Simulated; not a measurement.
# TbSi2Ag2, PBE: a self-consistent calculation at fixed positions

Program: an electronic-structure code (development build), plane waves with its own PAW datasets. The cell is strained, with displaced atoms. It was generated, and needn't be a real material.

## Input

Lengths are in Å, energies in eV and positions fractional. Keys for the starting density, mixing and convergence are left out.

```yaml
crystal:
  lattice:
    - [-0.004579, 4.376254, -0.084893]
    - [4.328157, -0.004579, 0.004124]
    - [2.156435, 2.296041, -5.300821]
  atoms:
    - { symbol: Tb, position: [0.007328, 0.992011, 0.008137] }
    - { symbol: Si, position: [0.39352, 0.388668, 0.214179] }
    - { symbol: Si, position: [0.580286, 0.615276, 0.796785] }
    - { symbol: Ag, position: [0.756254, 0.244605, 0.507249] }
    - { symbol: Ag, position: [0.245892, 0.752425, 0.498965] }
kpoints:
  mp_grid: { grid: [5, 5, 4], shift: [0.5, 0.5, 0.0] }
magnetization:
  spin_polarized: true
scf:
  occupations: { method: fermi_dirac }
hamiltonian:
  pseudopotentials: { kind: paw }
  xc: pbe
basis:
  ecutwfc: 420
```

## Result

- Free energy: -26398.2977 eV per cell, -5279.6595 eV per atom (its zero depends on the PAW datasets)
- Energy extrapolated to zero smearing: -26398.1821 eV per cell
- Valence electrons: 65
- k-points at the start of the run: 51
- Spin: collinear
- Total spin moment of the cell: about 5.8 μB

Electrons near each atom are the smooth valence density's integral over a sphere (radii in Å: Tb 1.40, Si 1.40, Ag 1.40). The spheres may overlap, only waves up to 11 Å⁻¹ are summed, and the values aren't ionic charges. The spin moments are the program's own, from other spheres that don't overlap.

| Atom | Electrons | Spin moment, μB |
|---|---|---|
| Tb 1 | 16.66 | 5.74 |
| Si 2 | 3.48 | -0.01 |
| Si 3 | 3.46 | -0.01 |
| Ag 4 | 18.16 | 0.00 |
| Ag 5 | 18.15 | 0.00 |

Long-wave Fourier components of the smooth valence density, as its integral over the cell times exp(-iG·r), in electrons:

| h k l | d, Å | Re | Im |
|---|---|---|---|
| 0 0 1 | 5.257 | -15.9 | -0.21 |
| 1 0 1 | 4.097 | 9.10 | -1.48 |
| 0 1 0 | 4.005 | 11.6 | 0.75 |
| 0 1 1 | 4.000 | 10.6 | 0.14 |
| 1 0 0 | 3.982 | 11.5 | -0.93 |
| 1 -1 0 | 3.079 | -11.7 | -0.49 |
| 1 1 1 | 3.073 | -11.7 | -0.03 |
| 1 0 2 | 2.791 | 13.5 | -1.70 |
| 0 1 -1 | 2.726 | 10.0 | 1.06 |
| 0 1 2 | 2.721 | 10.4 | -0.57 |
| 1 -1 1 | 2.692 | 33.7 | -2.36 |
| 1 1 2 | 2.685 | 33.9 | -1.87 |
| 1 0 -1 | 2.683 | 10.7 | 0.10 |
| 0 0 2 | 2.629 | 31.7 | -1.85 |

This state isn't known to be the ground state. An open f shell has many self-consistent states, and a run often ends in a higher one.
